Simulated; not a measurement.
# SnPd2Sc, PBEsol: a self-consistent calculation at fixed positions

Program: an electronic-structure code (development build), plane waves with its own PAW datasets. The cell matches entry 1523931 of the Crystallography Open Database, at 1.012 times its volume per atom.

## Input

Lengths are in Å, energies in eV and positions fractional. Keys for the starting density, mixing and convergence are left out.

```yaml
crystal:
  lattice:
    - [0.0, 3.26781562, 3.26781562]
    - [3.26781562, 0.0, 3.26781562]
    - [3.26781562, 3.26781562, 0.0]
  atoms:
    - { symbol: Sn, position: [0.5, 0.5, 0.5] }
    - { symbol: Pd, position: [0.25, 0.25, 0.25] }
    - { symbol: Pd, position: [0.75, 0.75, 0.75] }
    - { symbol: Sc, position: [0.0, 0.0, 0.0] }
kpoints:
  mp_grid: { grid: [5, 5, 5], shift: [0.0, 0.0, 0.0] }
magnetization:
  spin_polarized: false
scf:
  occupations: { method: fermi_dirac }
  lower_state_search: "off"
hamiltonian:
  pseudopotentials: { kind: paw }
  xc: pbesol
basis:
  ecutwfc: 420
```

## Result

- Free energy: -21878.0875 eV per cell, -5469.5219 eV per atom (its zero depends on the PAW datasets)
- Energy extrapolated to zero smearing: -21878.0502 eV per cell
- Valence electrons: 61
- k-points at the start of the run: 10
- Spin: not polarised

Electrons near each atom are the smooth valence density's integral over a sphere (radii in Å: Sn 1.40, Pd 1.40, Sc 1.40). The spheres may overlap, only waves up to 11 Å⁻¹ are summed, and the values aren't ionic charges.

| Atom | Electrons |
|---|---|
| Sn 1 | 12.36 |
| Pd 2 | 17.39 |
| Pd 3 | 17.39 |
| Sc 4 | 9.61 |

Long-wave Fourier components of the smooth valence density, as its integral over the cell times exp(-iG·r), in electrons:

| h k l | d, Å | Re | Im |
|---|---|---|---|
| 0 0 1 | 3.773 | -2.20 | 0.00 |
| 0 1 0 | 3.773 | -2.20 | 0.00 |
| 1 0 0 | 3.773 | -2.20 | 0.00 |
| 1 1 1 | 3.773 | -2.20 | 0.00 |
| 0 1 1 | 3.268 | -9.37 | 0.00 |
| 1 0 1 | 3.268 | -9.37 | 0.00 |
| 1 1 0 | 3.268 | -9.37 | 0.00 |
| 0 1 -1 | 2.311 | 29.0 | 0.00 |
| 1 0 -1 | 2.311 | 29.0 | 0.00 |
| 1 1 2 | 2.311 | 29.0 | 0.00 |
| 1 2 1 | 2.311 | 29.0 | 0.00 |
| 1 -1 0 | 2.311 | 29.0 | 0.00 |
| 2 1 1 | 2.311 | 29.0 | 0.00 |
| 0 1 2 | 1.971 | -1.13 | 0.00 |

This state isn't known to be the ground state.
